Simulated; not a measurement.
# Sr4Ga15, r2SCAN: a self-consistent calculation at fixed positions

Program: an electronic-structure code (development build), plane waves with its own PAW datasets. The cell is a crystal's, with a point defect. It was generated, and needn't be a real material.

## Input

Lengths are in Å, energies in eV and positions fractional. Keys for the starting density, mixing and convergence are left out.

```yaml
crystal:
  lattice:
    - [2.33738, 6.687399, 5.716454]
    - [7.074976, -2.232013, 5.693991]
    - [2.161134, 2.112473, -5.498342]
  atoms:
    - { symbol: Sr, position: [0.020394, 0.97286, 0.002244] }
    - { symbol: Sr, position: [0.002336, 0.502865, 0.494004] }
    - { symbol: Sr, position: [0.518995, 0.243788, 0.755515] }
    - { symbol: Sr, position: [0.499781, 0.74083, 0.268724] }
    - { symbol: Ga, position: [0.406151, 0.412307, 0.260615] }
    - { symbol: Ga, position: [0.392885, 0.908083, 0.788112] }
    - { symbol: Ga, position: [0.878118, 0.687167, 0.062365] }
    - { symbol: Ga, position: [0.1049, 0.30767, 0.933432] }
    - { symbol: Ga, position: [0.088343, 0.824668, 0.466121] }
    - { symbol: Ga, position: [0.618253, 0.027699, 0.163198] }
    - { symbol: Ga, position: [0.626626, 0.556217, 0.669319] }
    - { symbol: Ga, position: [0.174916, 0.119831, 0.470708] }
    - { symbol: Ga, position: [0.214213, 0.580243, 0.003267] }
    - { symbol: Ga, position: [0.700191, 0.336844, 0.252608] }
    - { symbol: Ga, position: [0.696338, 0.809974, 0.741924] }
    - { symbol: Ga, position: [0.358352, 0.133699, 0.237217] }
    - { symbol: Ga, position: [0.278997, 0.694108, 0.752452] }
    - { symbol: Ga, position: [0.81198, 0.413696, 0.040451] }
    - { symbol: Ga, position: [0.811776, 0.867898, 0.384681] }
kpoints:
  mp_grid: { grid: [2, 3, 3], shift: [0.0, 0.5, 0.0] }
magnetization:
  spin_polarized: false
scf:
  occupations: { method: fermi_dirac }
  lower_state_search: "off"
hamiltonian:
  pseudopotentials: { kind: paw }
  xc: r2scan
basis:
  ecutwfc: 500
```

## Result

- Free energy: -71078.5635 eV per cell, -3740.9770 eV per atom (its zero depends on the PAW datasets)
- Energy extrapolated to zero smearing: -71078.4582 eV per cell
- Valence electrons: 235
- k-points at the start of the run: 10
- Spin: not polarised

Electrons near each atom are the smooth valence density's integral over a sphere (radii in Å: Sr 1.40, Ga 1.40). The spheres may overlap, only waves up to 11 Å⁻¹ are summed, and the values aren't ionic charges.

| Atom | Electrons |
|---|---|
| Sr 1 | 8.04 |
| Sr 2 | 8.01 |
| Sr 3 | 8.01 |
| Sr 4 | 8.04 |
| Ga 5 | 11.97 |
| Ga 6 | 11.96 |
| Ga 7 | 12.22 |
| Ga 8 | 11.81 |
| Ga 9 | 12.02 |
| Ga 10 | 12.19 |
| Ga 11 | 11.91 |
| Ga 12 | 11.89 |
| Ga 13 | 12.03 |
| Ga 14 | 12.13 |
| Ga 15 | 12.12 |
| Ga 16 | 12.16 |
| Ga 17 | 12.15 |
| Ga 18 | 12.10 |
| Ga 19 | 12.42 |

Long-wave Fourier components of the smooth valence density, as its integral over the cell times exp(-iG·r), in electrons:

| h k l | d, Å | Re | Im |
|---|---|---|---|
| 1 0 0 | 8.308 | -8.58 | -1.61 |
| 0 1 0 | 8.175 | -5.30 | 18.4 |
| 1 1 0 | 7.262 | -14.8 | 1.54 |
| 0 0 1 | 5.848 | 14.7 | -15.6 |
| 0 1 -1 | 5.616 | 11.6 | -5.25 |
| 1 1 -1 | 5.572 | -34.1 | 0.29 |
| 1 -1 0 | 5.004 | 3.94 | -17.1 |
| 1 0 -1 | 4.986 | -10.7 | 5.21 |
| 1 0 1 | 4.602 | 16.1 | 3.21 |
| 2 1 0 | 4.388 | -2.30 | -11.4 |
| 1 2 0 | 4.329 | -37.8 | 8.98 |
| 1 2 -1 | 4.299 | 2.02 | -26.0 |
| 0 1 1 | 4.200 | -44.9 | -15.2 |
| 2 0 0 | 4.154 | -20.3 | -10.3 |

This state isn't known to be the ground state.
